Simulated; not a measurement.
# Sn2LaRhNi, r2SCAN: a self-consistent calculation at fixed positions

Program: an electronic-structure code (development build), plane waves with its own PAW datasets. The cell is a crystal's, with a point defect. It was generated, and needn't be a real material.

## Input

Lengths are in Å, energies in eV and positions fractional. Keys for the starting density, mixing and convergence are left out.

```yaml
crystal:
  lattice:
    - [-0.011235, 4.579233, -0.0037]
    - [4.60957, -0.011235, -0.004295]
    - [2.304073, 2.288225, -5.180875]
  atoms:
    - { symbol: Sn, position: [0.359081, 0.408901, 0.248506] }
    - { symbol: Sn, position: [0.644097, 0.602194, 0.764054] }
    - { symbol: La, position: [0.005091, 0.039824, 0.974519] }
    - { symbol: Rh, position: [0.744536, 0.219504, 0.519612] }
    - { symbol: Ni, position: [0.228649, 0.724874, 0.544192] }
kpoints:
  mp_grid: { grid: [4, 4, 4], shift: [0.5, 0.5, 0.5] }
magnetization:
  spin_polarized: false
scf:
  occupations: { method: fermi_dirac, width: 0.1163 }
  lower_state_search: "off"
hamiltonian:
  pseudopotentials: { kind: paw }
  xc: r2scan
basis:
  ecutwfc: 500
```

## Result

- Free energy: -30604.7582 eV per cell, -6120.9516 eV per atom (its zero depends on the PAW datasets)
- Energy extrapolated to zero smearing: -30604.6688 eV per cell
- Valence electrons: 74
- k-points at the start of the run: 32
- Spin: not polarised

Electrons near each atom are the smooth valence density's integral over a sphere (radii in Å: Sn 1.40, La 1.40, Rh 1.40, Ni 1.38). The spheres may overlap, only waves up to 11 Å⁻¹ are summed, and the values aren't ionic charges.

| Atom | Electrons |
|---|---|
| Sn 1 | 12.50 |
| Sn 2 | 12.64 |
| La 3 | 8.15 |
| Rh 4 | 16.31 |
| Ni 5 | 17.53 |

Long-wave Fourier components of the smooth valence density, as its integral over the cell times exp(-iG·r), in electrons:

| h k l | d, Å | Re | Im |
|---|---|---|---|
| 0 0 1 | 5.177 | -21.6 | 7.43 |
| 0 1 1 | 4.214 | -9.18 | -1.68 |
| 0 1 0 | 4.208 | -10.9 | 1.21 |
| 1 0 1 | 4.190 | -9.54 | 3.67 |
| 1 0 0 | 4.185 | -5.08 | -2.08 |
| 1 -1 0 | 3.257 | -4.43 | 3.55 |
| 1 1 1 | 3.241 | -3.82 | -3.41 |
| 0 1 2 | 2.765 | 19.4 | 1.03 |
| 0 1 -1 | 2.760 | 13.5 | -3.70 |
| 1 0 2 | 2.758 | 8.16 | -1.97 |
| 1 -1 -1 | 2.757 | 22.4 | 2.91 |
| 1 -1 1 | 2.756 | 30.1 | -5.51 |
| 1 0 -1 | 2.754 | 10.9 | 1.83 |
| 1 1 2 | 2.750 | 26.3 | -3.53 |

This state isn't known to be the ground state.
